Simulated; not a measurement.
# Ba2WO6Ni, r2SCAN: a self-consistent calculation at fixed positions

Program: an electronic-structure code (development build), plane waves with its own PAW datasets. The cell is a known structure type with other elements put in, then strained and with its atoms displaced. It was generated, and needn't be a real material.

## Input

Lengths are in Å, energies in eV and positions fractional. Keys for the starting density, mixing and convergence are left out.

```yaml
crystal:
  lattice:
    - [-0.02245, 4.04046, 3.947806]
    - [4.042325, 0.017724, 3.907632]
    - [4.128535, 4.086496, -0.068486]
  atoms:
    - { symbol: Ba, position: [0.252579, 0.245556, 0.251625] }
    - { symbol: Ba, position: [0.744516, 0.752751, 0.752815] }
    - { symbol: W, position: [0.000925, 0.998837, 0.002969] }
    - { symbol: O, position: [0.768416, 0.233067, 0.232258] }
    - { symbol: O, position: [0.231652, 0.774771, 0.229825] }
    - { symbol: O, position: [0.225543, 0.776081, 0.765471] }
    - { symbol: O, position: [0.763404, 0.233859, 0.771306] }
    - { symbol: O, position: [0.232258, 0.234106, 0.765319] }
    - { symbol: O, position: [0.765495, 0.760952, 0.236591] }
    - { symbol: Ni, position: [0.505043, 0.498537, 0.488888] }
kpoints:
  mp_grid: { grid: [4, 4, 4], shift: [0.5, 0.5, 0.5] }
magnetization:
  spin_polarized: false
scf:
  occupations: { method: fermi_dirac }
  lower_state_search: "off"
hamiltonian:
  pseudopotentials: { kind: paw }
  xc: r2scan
basis:
  ecutwfc: 500
```

## Result

- Free energy: -31591.6691 eV per cell, -3159.1669 eV per atom (its zero depends on the PAW datasets)
- Energy extrapolated to zero smearing: -31591.5933 eV per cell
- Valence electrons: 88
- k-points at the start of the run: 32
- Spin: not polarised

Electrons near each atom are the smooth valence density's integral over a sphere (radii in Å: Ba 1.40, W 1.40, O 0.95, Ni 1.38). The spheres may overlap, only waves up to 11 Å⁻¹ are summed, and the values aren't ionic charges.

| Atom | Electrons |
|---|---|
| Ba 1 | 7.40 |
| Ba 2 | 7.40 |
| W 3 | 13.99 |
| O 4 | 5.79 |
| O 5 | 5.81 |
| O 6 | 5.78 |
| O 7 | 5.78 |
| O 8 | 5.81 |
| O 9 | 5.80 |
| Ni 10 | 17.33 |

Long-wave Fourier components of the smooth valence density, as its integral over the cell times exp(-iG·r), in electrons:

| h k l | d, Å | Re | Im |
|---|---|---|---|
| 0 0 1 | 4.738 | -1.90 | -1.26 |
| 1 0 0 | 4.668 | -2.18 | 0.51 |
| 1 1 1 | 4.631 | -2.27 | -0.89 |
| 0 1 0 | 4.606 | -1.55 | -0.15 |
| 0 1 1 | 4.095 | 24.4 | 1.18 |
| 1 0 1 | 4.054 | 24.4 | 0.56 |
| 1 1 0 | 3.961 | 24.3 | -0.93 |
| 1 1 2 | 2.904 | 18.0 | 1.44 |
| 1 0 -1 | 2.886 | 17.9 | -1.16 |
| 1 -1 0 | 2.859 | 17.9 | -1.45 |
| 0 1 -1 | 2.843 | 17.7 | -0.81 |
| 2 1 1 | 2.824 | 17.5 | 0.04 |
| 1 2 1 | 2.809 | 17.4 | 0.33 |
| 0 1 2 | 2.491 | -7.48 | -1.98 |

This state isn't known to be the ground state.
